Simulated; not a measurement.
# Ta4La2Au2, r2SCAN: a self-consistent calculation at fixed positions

Program: an electronic-structure code (development build), plane waves with its own PAW datasets. The cell is a known structure type with other elements put in, at an estimated volume. It was generated, and needn't be a real material.

## Input

Lengths are in Å, energies in eV and positions fractional. Keys for the starting density, mixing and convergence are left out.

```yaml
crystal:
  lattice:
    - [4.212678, 0.0, 0.0]
    - [0.0, 4.212678, 0.0]
    - [0.0, 0.0, 9.054115]
  atoms:
    - { symbol: Ta, position: [0.25, 0.25, 0.818] }
    - { symbol: Ta, position: [0.75, 0.75, 0.182] }
    - { symbol: La, position: [0.75, 0.75, 0.7622] }
    - { symbol: La, position: [0.25, 0.25, 0.2378] }
    - { symbol: Ta, position: [0.75, 0.25, 0.5] }
    - { symbol: Ta, position: [0.25, 0.75, 0.5] }
    - { symbol: Au, position: [0.75, 0.25, 0.0] }
    - { symbol: Au, position: [0.25, 0.75, 0.0] }
kpoints:
  mp_grid: { grid: [4, 4, 2], shift: [0.5, 0.5, 0.0] }
magnetization:
  spin_polarized: false
scf:
  occupations: { method: methfessel_paxton, width: 0.1894 }
  lower_state_search: "off"
hamiltonian:
  pseudopotentials: { kind: paw }
  xc: r2scan
basis:
  ecutwfc: 500
```

## Result

- Free energy: -78627.8439 eV per cell, -9828.4805 eV per atom (its zero depends on the PAW datasets)
- Energy extrapolated to zero smearing: -78627.8480 eV per cell
- Valence electrons: 112
- k-points at the start of the run: 6
- Spin: not polarised

Electrons near each atom are the smooth valence density's integral over a sphere (radii in Å: Ta 1.40, La 1.40, Au 1.40). The spheres may overlap, only waves up to 11 Å⁻¹ are summed, and the values aren't ionic charges.

| Atom | Electrons |
|---|---|
| Ta 1 | 11.29 |
| Ta 2 | 11.29 |
| La 3 | 8.61 |
| La 4 | 8.61 |
| Ta 5 | 11.05 |
| Ta 6 | 11.05 |
| Au 7 | 18.35 |
| Au 8 | 18.35 |

Long-wave Fourier components of the smooth valence density, as its integral over the cell times exp(-iG·r), in electrons:

| h k l | d, Å | Re | Im |
|---|---|---|---|
| 0 0 1 | 9.054 | 23.3 | 0.00 |
| 0 0 2 | 4.527 | 23.2 | 0.00 |
| 0 1 1 | 3.820 | 3.71 | 0.00 |
| 0 1 -1 | 3.820 | -3.71 | 0.00 |
| 1 0 1 | 3.820 | 3.71 | 0.00 |
| 1 0 -1 | 3.820 | -3.71 | 0.00 |
| 0 1 2 | 3.084 | 8.85 | 0.00 |
| 0 1 -2 | 3.084 | -8.85 | 0.00 |
| 1 0 2 | 3.084 | 8.85 | 0.00 |
| 1 0 -2 | 3.084 | -8.85 | 0.00 |
| 0 0 3 | 3.018 | -4.24 | 0.00 |
| 1 1 0 | 2.979 | 15.4 | 0.00 |
| 1 -1 0 | 2.979 | -15.4 | 0.00 |
| 1 1 1 | 2.830 | 4.56 | 0.00 |

This state isn't known to be the ground state.
